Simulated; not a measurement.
# Li4Ni4N4, r2SCAN: a self-consistent calculation at fixed positions

Program: an electronic-structure code (development build), plane waves with its own PAW datasets. The cell is disordered. It was generated, and needn't be a real material.

## Input

Lengths are in Å, energies in eV and positions fractional. Keys for the starting density, mixing and convergence are left out.

```yaml
crystal:
  lattice:
    - [6.545361, -0.195557, 0.036345]
    - [-1.379287, 6.777067, -0.055177]
    - [0.380377, -0.800802, 6.075375]
  atoms:
    - { symbol: Li, position: [0.177421, 0.142931, 0.990653] }
    - { symbol: Li, position: [0.122616, 0.521561, 0.384788] }
    - { symbol: Li, position: [0.930815, 0.476203, 0.850927] }
    - { symbol: Li, position: [0.450648, 0.695732, 0.040007] }
    - { symbol: Ni, position: [0.453553, 0.92215, 0.643712] }
    - { symbol: Ni, position: [0.57908, 0.47208, 0.385936] }
    - { symbol: Ni, position: [0.696458, 0.126902, 0.081851] }
    - { symbol: Ni, position: [0.896442, 0.814192, 0.223239] }
    - { symbol: "N", position: [0.793412, 0.170093, 0.503271] }
    - { symbol: "N", position: [0.30809, 0.409836, 0.713862] }
    - { symbol: "N", position: [0.184934, 0.162166, 0.44199] }
    - { symbol: "N", position: [0.044597, 0.896713, 0.623202] }
kpoints:
  mp_grid: { grid: [3, 3, 3], shift: [0.0, 0.5, 0.0] }
magnetization:
  spin_polarized: false
scf:
  occupations: { method: methfessel_paxton, width: 0.0871 }
  lower_state_search: "off"
hamiltonian:
  pseudopotentials: { kind: paw }
  xc: r2scan
basis:
  ecutwfc: 500
```

## Result

- Free energy: -25714.8597 eV per cell, -2142.9050 eV per atom (its zero depends on the PAW datasets)
- Energy extrapolated to zero smearing: -25714.8608 eV per cell
- Valence electrons: 104
- k-points at the start of the run: 14
- Spin: not polarised

Electrons near each atom are the smooth valence density's integral over a sphere (radii in Å: Li 1.40, Ni 1.38, N 1.02). The spheres may overlap, only waves up to 11 Å⁻¹ are summed, and the values aren't ionic charges.

| Atom | Electrons |
|---|---|
| Li 1 | 2.28 |
| Li 2 | 2.29 |
| Li 3 | 2.26 |
| Li 4 | 2.29 |
| Ni 5 | 16.78 |
| Ni 6 | 16.84 |
| Ni 7 | 16.89 |
| Ni 8 | 16.88 |
| N 9 | 4.16 |
| N 10 | 4.25 |
| N 11 | 4.13 |
| N 12 | 4.18 |

Long-wave Fourier components of the smooth valence density, as its integral over the cell times exp(-iG·r), in electrons:

| h k l | d, Å | Re | Im |
|---|---|---|---|
| 0 1 0 | 6.671 | 16.9 | 1.02 |
| 1 0 0 | 6.370 | -14.3 | 20.2 |
| 0 0 1 | 6.067 | -14.4 | -16.3 |
| 1 -1 0 | 5.219 | 1.93 | -3.95 |
| 0 1 -1 | 4.826 | 7.60 | -12.0 |
| 1 0 1 | 4.481 | 37.6 | 1.48 |
| 1 0 -1 | 4.311 | -15.6 | 22.3 |
| 1 -1 1 | 4.258 | -22.4 | -13.6 |
| 0 1 1 | 4.213 | 10.4 | 3.31 |
| 1 1 0 | 4.170 | 8.72 | 13.1 |
| 1 -1 -1 | 3.712 | 0.96 | 31.2 |
| 1 1 -1 | 3.536 | -23.9 | 33.7 |
| 1 1 1 | 3.345 | 18.2 | 3.54 |
| 0 2 0 | 3.335 | 11.8 | 10.4 |

This state isn't known to be the ground state.
